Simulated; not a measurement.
# S6Tl6B2, r2SCAN: a self-consistent calculation at fixed positions

Program: an electronic-structure code (development build), plane waves with its own PAW datasets. The cell is a known structure type with other elements put in, at an estimated volume, with no exact symmetry. It was generated, and needn't be a real material.

## Input

Lengths are in Å, energies in eV and positions fractional. Keys for the starting density, mixing and convergence are left out.

```yaml
crystal:
  lattice:
    - [5.67297984, -0.10799689, 0.04019826]
    - [-0.1924075, 9.92642584, 0.14362042]
    - [-0.9369917, 0.11683634, 6.80634581]
  atoms:
    - { symbol: S, position: [0.672323, 0.236777, 0.467765] }
    - { symbol: S, position: [0.327994, 0.7506, 0.564944] }
    - { symbol: Tl, position: [0.730515, 0.565113, 0.329393] }
    - { symbol: Tl, position: [0.233593, 0.087451, 0.661251] }
    - { symbol: Tl, position: [0.249072, 0.446038, 0.671347] }
    - { symbol: Tl, position: [0.712769, 0.96364, 0.31258] }
    - { symbol: B, position: [0.40732, 0.233609, 0.24735] }
    - { symbol: B, position: [0.618465, 0.741503, 0.758012] }
    - { symbol: S, position: [0.273304, 0.065058, 0.178301] }
    - { symbol: S, position: [0.754538, 0.57773, 0.877265] }
    - { symbol: S, position: [0.75854, 0.90974, 0.820333] }
    - { symbol: S, position: [0.253169, 0.415569, 0.146388] }
    - { symbol: Tl, position: [0.862364, 0.249665, 0.98065] }
    - { symbol: Tl, position: [0.185977, 0.756512, 0.016968] }
kpoints:
  mp_grid: { grid: [3, 2, 3], shift: [0.0, 0.5, 0.0] }
magnetization:
  spin_polarized: false
scf:
  occupations: { method: fermi_dirac, width: 0.0353 }
  lower_state_search: "off"
hamiltonian:
  pseudopotentials: { kind: paw }
  xc: r2scan
basis:
  ecutwfc: 500
```

## Result

- Free energy: -74505.1187 eV per cell, -5321.7942 eV per atom (its zero depends on the PAW datasets)
- Energy extrapolated to zero smearing: -74505.1187 eV per cell
- Valence electrons: 120
- k-points at the start of the run: 9
- Spin: not polarised

Electrons near each atom are the smooth valence density's integral over a sphere (radii in Å: S 1.32, Tl 1.40, B 1.15). The spheres may overlap, only waves up to 11 Å⁻¹ are summed, and the values aren't ionic charges.

| Atom | Electrons |
|---|---|
| S 1 | 5.29 |
| S 2 | 5.27 |
| Tl 3 | 11.12 |
| Tl 4 | 11.11 |
| Tl 5 | 11.13 |
| Tl 6 | 11.18 |
| B 7 | 2.73 |
| B 8 | 2.87 |
| S 9 | 5.42 |
| S 10 | 5.34 |
| S 11 | 5.39 |
| S 12 | 5.24 |
| Tl 13 | 11.16 |
| Tl 14 | 11.15 |

Long-wave Fourier components of the smooth valence density, as the integral over the cell of the density times exp(-iG·r), in electrons:

| h k l | d, Å | Re | Im |
|---|---|---|---|
| 0 1 0 | 9.918 | 0.82 | -2.11 |
| 0 0 1 | 6.811 | 2.98 | -0.09 |
| 0 1 1 | 5.693 | -0.28 | -0.10 |
| 1 0 0 | 5.623 | -0.20 | -1.57 |
| 0 1 -1 | 5.539 | -2.17 | 4.96 |
| 1 -1 0 | 4.965 | 0.27 | 4.23 |
| 0 2 0 | 4.959 | 4.76 | -4.98 |
| 1 1 0 | 4.821 | -1.92 | -2.59 |
| 1 0 -1 | 4.639 | -2.95 | -4.84 |
| 1 -1 -1 | 4.282 | -4.33 | -2.84 |
| 1 1 -1 | 4.126 | 7.29 | -2.98 |
| 1 0 1 | 4.086 | 29.7 | 4.86 |
| 0 2 1 | 4.066 | -18.6 | -0.60 |
| 0 2 -1 | 3.954 | -15.8 | 9.25 |

This state isn't known to be the ground state.
